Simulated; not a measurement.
# Ca4Cd2As4, a composed functional: a self-consistent calculation at fixed positions

Program: an electronic-structure code (development build), plane waves with its own PAW datasets. The cell is a crystal's, with a point defect. It was generated, and needn't be a real material.

## Input

Lengths are in Å, energies in eV and positions fractional. Keys for the starting density, mixing and convergence are left out.

```yaml
crystal:
  lattice:
    - [4.33301, -0.005988, 0.000279]
    - [2.177956, -8.287339, 9.1e-05]
    - [-0.000461, -4.2e-05, -7.181192]
  atoms:
    - { symbol: Ca, position: [0.319087, 0.397633, 0.444844] }
    - { symbol: Ca, position: [0.723006, 0.604639, 0.92462] }
    - { symbol: Ca, position: [0.505434, 0.056992, 0.78156] }
    - { symbol: Ca, position: [0.53048, 0.938628, 0.285023] }
    - { symbol: Cd, position: [0.072471, 0.820917, 0.605143] }
    - { symbol: As, position: [0.897843, 0.210747, 0.083078] }
    - { symbol: As, position: [0.040495, 0.873208, 0.970687] }
    - { symbol: As, position: [0.941225, 0.139429, 0.47303] }
    - { symbol: Cd, position: [0.313573, 0.350891, 0.993768] }
    - { symbol: As, position: [0.689851, 0.639319, 0.520431] }
kpoints:
  mp_grid: { grid: [3, 1, 2], shift: [0, 0, 0] }
magnetization:
  spin_polarized: false
scf:
  occupations: { method: gaussian, width: 0.0725 }
hamiltonian:
  pseudopotentials: { kind: paw }
  xc: { exchange: pbe, correlation: pbe, exx: { coeff: 0.16 } }
basis:
  ecutwfc: 420
```

## Result

The hybrid ran on the mesh above. Its free energy and density were then corrected to a 4×2×3 mesh, by adding the change that a PBE run showed between the two meshes.

- Free energy: -43216.6031 eV per cell, -4321.6603 eV per atom (its zero depends on the PAW datasets)
- Valence electrons: 140
- k-points at the start of the run: 4
- Spin: not polarised

Electrons near each atom are the smooth valence density's integral over a sphere (radii in Å: Ca 1.40, Cd 1.40, As 1.40). The spheres may overlap, only waves up to 11 Å⁻¹ are summed, and the values aren't ionic charges.

| Atom | Electrons |
|---|---|
| Ca 1 | 8.36 |
| Ca 2 | 8.40 |
| Ca 3 | 8.49 |
| Ca 4 | 8.41 |
| Cd 5 | 18.85 |
| As 6 | 14.00 |
| As 7 | 14.13 |
| As 8 | 14.05 |
| Cd 9 | 18.98 |
| As 10 | 14.14 |

Long-wave Fourier components of the smooth valence density, as the integral over the cell of the density times exp(-iG·r), in electrons:

| h k l | d, Å | Re | Im |
|---|---|---|---|
| 0 1 0 | 8.284 | 12.7 | -1.36 |
| 0 0 1 | 7.181 | 1.45 | 8.26 |
| 0 1 1 | 5.426 | -22.4 | -19.5 |
| 0 1 -1 | 5.426 | 14.1 | -21.8 |
| 1 1 0 | 4.195 | 10.7 | 7.90 |
| 1 0 0 | 4.189 | 18.3 | 0.11 |
| 0 2 0 | 4.142 | -15.9 | 10.6 |
| 1 1 -1 | 3.622 | 3.91 | 8.97 |
| 1 1 1 | 3.622 | -14.9 | 11.8 |
| 1 0 -1 | 3.619 | -6.36 | -12.8 |
| 1 0 1 | 3.618 | 1.44 | -5.74 |
| 0 0 2 | 3.591 | 53.2 | -3.47 |
| 0 2 1 | 3.588 | -1.61 | 19.9 |
| 0 2 -1 | 3.588 | -2.54 | 21.2 |

This state isn't known to be the ground state.
